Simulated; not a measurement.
# O2Se2La2Cu2, PBEsol: a self-consistent calculation at fixed positions

Program: an electronic-structure code (development build), plane waves with its own PAW datasets. The cell is a known structure type with other elements put in, at an estimated volume. It was generated, and needn't be a real material.

## Input

Lengths are in Å, energies in eV and positions fractional. Keys for the starting density, mixing and convergence are left out.

```yaml
crystal:
  lattice:
    - [4.132686, 0.0, 0.0]
    - [0.0, 4.132686, 0.0]
    - [0.0, 0.0, 8.808223]
  atoms:
    - { symbol: O, position: [0.25, 0.75, 0.0] }
    - { symbol: O, position: [0.75, 0.25, 0.0] }
    - { symbol: Se, position: [0.25, 0.25, 0.661] }
    - { symbol: Se, position: [0.75, 0.75, 0.339] }
    - { symbol: La, position: [0.25, 0.25, 0.1478] }
    - { symbol: La, position: [0.75, 0.75, 0.8522] }
    - { symbol: Cu, position: [0.25, 0.75, 0.5] }
    - { symbol: Cu, position: [0.75, 0.25, 0.5] }
kpoints:
  mp_grid: { grid: [4, 4, 2], shift: [0.5, 0.5, 0.5] }
magnetization:
  spin_polarized: false
scf:
  occupations: { method: fermi_dirac, width: 0.0757 }
  lower_state_search: "off"
hamiltonian:
  pseudopotentials: { kind: paw }
  xc: pbesol
basis:
  ecutwfc: 420
```

## Result

- Free energy: -37481.1062 eV per cell, -4685.1383 eV per atom (its zero depends on the PAW datasets)
- Energy extrapolated to zero smearing: -37481.1062 eV per cell
- Valence electrons: 104
- k-points at the start of the run: 3
- Spin: not polarised

Electrons near each atom are the smooth valence density's integral over a sphere (radii in Å: O 0.95, Se 1.40, La 1.40, Cu 1.40). The spheres may overlap, only waves up to 11 Å⁻¹ are summed, and the values aren't ionic charges.

| Atom | Electrons |
|---|---|
| O 1 | 5.62 |
| O 2 | 5.62 |
| Se 3 | 15.22 |
| Se 4 | 15.22 |
| La 5 | 8.17 |
| La 6 | 8.17 |
| Cu 7 | 18.58 |
| Cu 8 | 18.58 |

Long-wave Fourier components of the smooth valence density, as its integral over the cell times exp(-iG·r), in electrons:

| h k l | d, Å | Re | Im |
|---|---|---|---|
| 0 0 1 | 8.808 | -29.6 | 0.00 |
| 0 0 2 | 4.404 | 28.8 | 0.00 |
| 0 1 1 | 3.741 | 12.1 | 0.00 |
| 0 1 -1 | 3.741 | -12.1 | 0.00 |
| 1 0 1 | 3.741 | 12.1 | 0.00 |
| 1 0 -1 | 3.741 | -12.1 | 0.00 |
| 0 1 2 | 3.014 | -27.4 | 0.00 |
| 0 1 -2 | 3.014 | 27.4 | 0.00 |
| 1 0 2 | 3.014 | -27.4 | 0.00 |
| 1 0 -2 | 3.014 | 27.4 | 0.00 |
| 0 0 3 | 2.936 | -5.85 | 0.00 |
| 1 1 0 | 2.922 | 8.63 | 0.00 |
| 1 -1 0 | 2.922 | -8.63 | 0.00 |
| 1 1 1 | 2.774 | -12.7 | 0.00 |

This state isn't known to be the ground state.
